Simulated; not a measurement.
# SnCs2I6, a composed functional: a self-consistent calculation at fixed positions

Program: an electronic-structure code (development build), plane waves with its own PAW datasets. The cell is a known structure type with other elements put in, at an estimated volume. It was generated, and needn't be a real material.

## Input

Lengths are in Å, energies in eV and positions fractional. Keys for the starting density, mixing and convergence are left out.

```yaml
crystal:
  lattice:
    - [0.0, 5.806225, 5.806225]
    - [5.806225, 0.0, 5.806225]
    - [5.806225, 5.806225, 0.0]
  atoms:
    - { symbol: Sn, position: [0.0, 0.0, 0.0] }
    - { symbol: Cs, position: [0.25, 0.25, 0.25] }
    - { symbol: Cs, position: [0.75, 0.75, 0.75] }
    - { symbol: I, position: [0.755, 0.245, 0.245] }
    - { symbol: I, position: [0.245, 0.755, 0.245] }
    - { symbol: I, position: [0.245, 0.755, 0.755] }
    - { symbol: I, position: [0.755, 0.245, 0.755] }
    - { symbol: I, position: [0.245, 0.245, 0.755] }
    - { symbol: I, position: [0.755, 0.755, 0.245] }
kpoints:
  mp_grid: { grid: [3, 3, 3], shift: [0.0, 0.0, 0.0] }
magnetization:
  spin_polarized: false
scf:
  occupations: { method: methfessel_paxton, width: 0.0121 }
  lower_state_search: "off"
hamiltonian:
  pseudopotentials: { kind: paw }
  xc: { exchange: { slater: 0.52, pbe: 0.48 }, correlation: lyp }
basis:
  ecutwfc: 420
```

## Result

- Free energy: -61390.4923 eV per cell, -6821.1658 eV per atom (its zero depends on the PAW datasets)
- Energy extrapolated to zero smearing: -61390.4924 eV per cell
- Valence electrons: 134
- k-points at the start of the run: 4
- Spin: not polarised

Electrons near each atom are the smooth valence density's integral over a sphere (radii in Å: Sn 1.40, Cs 1.40, I 1.40). The spheres may overlap, only waves up to 11 Å⁻¹ are summed, and the values aren't ionic charges.

| Atom | Electrons |
|---|---|
| Sn 1 | 12.18 |
| Cs 2 | 6.65 |
| Cs 3 | 6.65 |
| I 4 | 15.09 |
| I 5 | 15.09 |
| I 6 | 15.09 |
| I 7 | 15.09 |
| I 8 | 15.09 |
| I 9 | 15.09 |

Long-wave Fourier components of the smooth valence density, as its integral over the cell times exp(-iG·r), in electrons:

| h k l | d, Å | Re | Im |
|---|---|---|---|
| 0 0 1 | 6.705 | 15.0 | 0.00 |
| 0 1 0 | 6.705 | 15.0 | 0.00 |
| 1 0 0 | 6.705 | 15.0 | 0.00 |
| 1 1 1 | 6.705 | 15.0 | 0.00 |
| 0 1 1 | 5.806 | 27.9 | 0.00 |
| 1 0 1 | 5.806 | 27.9 | 0.00 |
| 1 1 0 | 5.806 | 27.9 | 0.00 |
| 0 1 -1 | 4.106 | -5.71 | 0.00 |
| 1 0 -1 | 4.106 | -5.71 | 0.00 |
| 1 1 2 | 4.106 | -5.71 | 0.00 |
| 1 2 1 | 4.106 | -5.71 | 0.00 |
| 1 -1 0 | 4.106 | -5.71 | 0.00 |
| 2 1 1 | 4.106 | -5.71 | 0.00 |
| 0 1 2 | 3.501 | 8.37 | 0.00 |

This state isn't known to be the ground state.
